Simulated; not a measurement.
# Sr4Pd4In2, PBE: a self-consistent calculation at fixed positions

Program: an electronic-structure code (development build), plane waves with its own PAW datasets. The cell matches entry 7222639 of the Crystallography Open Database, at 0.976 times its volume per atom.

## Input

Lengths are in Å, energies in eV and positions fractional. Keys for the starting density, mixing and convergence are left out.

```yaml
crystal:
  lattice:
    - [0.0, 5.986228, 0.0]
    - [5.201124, -2.993114, 0.0]
    - [1.948485, 0.0, -8.005149]
  atoms:
    - { symbol: Sr, position: [0.49104, 0.70288, 0.64786] }
    - { symbol: Sr, position: [0.78816, 0.29712, 0.85214] }
    - { symbol: Sr, position: [0.50896, 0.29712, 0.35214] }
    - { symbol: Sr, position: [0.21184, 0.70288, 0.14786] }
    - { symbol: Pd, position: [0.2688, 0.26626, 0.99699] }
    - { symbol: Pd, position: [0.00254, 0.73374, 0.50301] }
    - { symbol: Pd, position: [0.7312, 0.73374, 0.00301] }
    - { symbol: Pd, position: [0.99746, 0.26626, 0.49699] }
    - { symbol: In, position: [0.1345, 0.0, 0.75] }
    - { symbol: In, position: [0.8655, 0.0, 0.25] }
kpoints:
  mp_grid: { grid: [4, 4, 3], shift: [0.0, 0.0, 0.5] }
magnetization:
  spin_polarized: false
scf:
  occupations: { method: fermi_dirac }
  lower_state_search: "off"
hamiltonian:
  pseudopotentials: { kind: paw }
  xc: pbe
basis:
  ecutwfc: 420
```

## Result

- Free energy: -53270.4768 eV per cell, -5327.0477 eV per atom (its zero depends on the PAW datasets)
- Energy extrapolated to zero smearing: -53270.3932 eV per cell
- Valence electrons: 138
- k-points at the start of the run: 17
- Spin: not polarised

Electrons near each atom are the smooth valence density's integral over a sphere (radii in Å: Sr 1.40, Pd 1.40, In 1.40). The spheres may overlap, only waves up to 11 Å⁻¹ are summed, and the values aren't ionic charges.

| Atom | Electrons |
|---|---|
| Sr 1 | 8.07 |
| Sr 2 | 8.07 |
| Sr 3 | 8.07 |
| Sr 4 | 8.07 |
| Pd 5 | 17.29 |
| Pd 6 | 17.29 |
| Pd 7 | 17.29 |
| Pd 8 | 17.29 |
| In 9 | 11.60 |
| In 10 | 11.60 |

Long-wave Fourier components of the smooth valence density, as its integral over the cell times exp(-iG·r), in electrons:

| h k l | d, Å | Re | Im |
|---|---|---|---|
| 1 0 0 | 5.151 | 30.2 | 0.00 |
| 1 -1 0 | 5.151 | 30.2 | 0.00 |
| 0 1 0 | 5.054 | 6.23 | 0.00 |
| 1 0 1 | 4.591 | -17.6 | 0.00 |
| 1 -1 -1 | 4.591 | 17.6 | 0.00 |
| 1 0 -1 | 4.112 | -28.2 | 0.00 |
| 1 -1 1 | 4.112 | 28.2 | 0.00 |
| 0 0 2 | 4.003 | 30.3 | 0.00 |
| 0 1 2 | 3.576 | 1.49 | 0.00 |
| 1 0 2 | 3.363 | 4.19 | 0.00 |
| 1 -1 -2 | 3.363 | 4.19 | 0.00 |
| 2 -1 0 | 2.993 | -11.4 | 0.00 |
| 1 0 -2 | 2.991 | 20.8 | 0.00 |
| 1 -1 2 | 2.991 | 20.8 | 0.00 |

This state isn't known to be the ground state.
